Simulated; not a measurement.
# B2Cs6P4, PBE: a self-consistent calculation at fixed positions

Program: an electronic-structure code (development build), plane waves with its own PAW datasets. The cell is a known structure type with other elements put in, at an estimated volume. It was generated, and needn't be a real material.

## Input

Lengths are in Å, energies in eV and positions fractional. Keys for the starting density, mixing and convergence are left out.

```yaml
crystal:
  lattice:
    - [4.881595, 4.725925, 0.0]
    - [4.881595, -4.725925, 0.0]
    - [3.382623, 0.0, -9.03282]
  atoms:
    - { symbol: B, position: [0.2147, 0.7853, 0.75] }
    - { symbol: B, position: [0.7853, 0.2147, 0.25] }
    - { symbol: Cs, position: [0.15627, 0.84373, 0.25] }
    - { symbol: Cs, position: [0.84373, 0.15627, 0.75] }
    - { symbol: P, position: [0.09941, 0.65795, 0.64484] }
    - { symbol: P, position: [0.34205, 0.90059, 0.85516] }
    - { symbol: P, position: [0.90059, 0.34205, 0.35516] }
    - { symbol: P, position: [0.65795, 0.09941, 0.14484] }
    - { symbol: Cs, position: [0.34199, 0.24225, 0.4823] }
    - { symbol: Cs, position: [0.75775, 0.65801, 0.0177] }
    - { symbol: Cs, position: [0.65801, 0.75775, 0.5177] }
    - { symbol: Cs, position: [0.24225, 0.34199, 0.9823] }
kpoints:
  mp_grid: { grid: [3, 3, 2], shift: [0.5, 0.5, 0.5] }
magnetization:
  spin_polarized: false
scf:
  occupations: { method: fermi_dirac, width: 0.0383 }
  lower_state_search: "off"
hamiltonian:
  pseudopotentials: { kind: paw }
  xc: pbe
basis:
  ecutwfc: 420
```

## Result

- Free energy: -37363.9526 eV per cell, -3113.6627 eV per atom (its zero depends on the PAW datasets)
- Energy extrapolated to zero smearing: -37363.9526 eV per cell
- Valence electrons: 80
- k-points at the start of the run: 6
- Spin: not polarised

Electrons near each atom are the smooth valence density's integral over a sphere (radii in Å: B 1.15, Cs 1.40, P 1.39). The spheres may overlap, only waves up to 11 Å⁻¹ are summed, and the values aren't ionic charges.

| Atom | Electrons |
|---|---|
| B 1 | 2.99 |
| B 2 | 2.99 |
| Cs 3 | 6.70 |
| Cs 4 | 6.70 |
| P 5 | 4.63 |
| P 6 | 4.63 |
| P 7 | 4.63 |
| P 8 | 4.63 |
| Cs 9 | 6.71 |
| Cs 10 | 6.71 |
| Cs 11 | 6.71 |
| Cs 12 | 6.71 |

Long-wave Fourier components of the smooth valence density, as the integral over the cell of the density times exp(-iG·r), in electrons:

| h k l | d, Å | Re | Im |
|---|---|---|---|
| 0 1 0 | 6.572 | 4.29 | 0.00 |
| 1 0 0 | 6.572 | 4.29 | 0.00 |
| 0 1 1 | 6.095 | -4.44 | 0.00 |
| 1 0 1 | 6.095 | 4.44 | 0.00 |
| 0 1 -1 | 4.772 | 2.63 | 0.00 |
| 1 0 -1 | 4.772 | -2.63 | 0.00 |
| 1 -1 0 | 4.726 | -3.44 | 0.00 |
| 1 1 0 | 4.572 | -3.01 | 0.00 |
| 0 0 2 | 4.516 | 2.59 | 0.00 |
| 0 1 2 | 4.256 | -6.14 | 0.00 |
| 1 0 2 | 4.256 | -6.14 | 0.00 |
| 1 -1 1 | 4.187 | -5.20 | 0.00 |
| 1 -1 -1 | 4.187 | 5.20 | 0.00 |
| 1 1 2 | 3.987 | -19.2 | 0.00 |

This state isn't known to be the ground state.
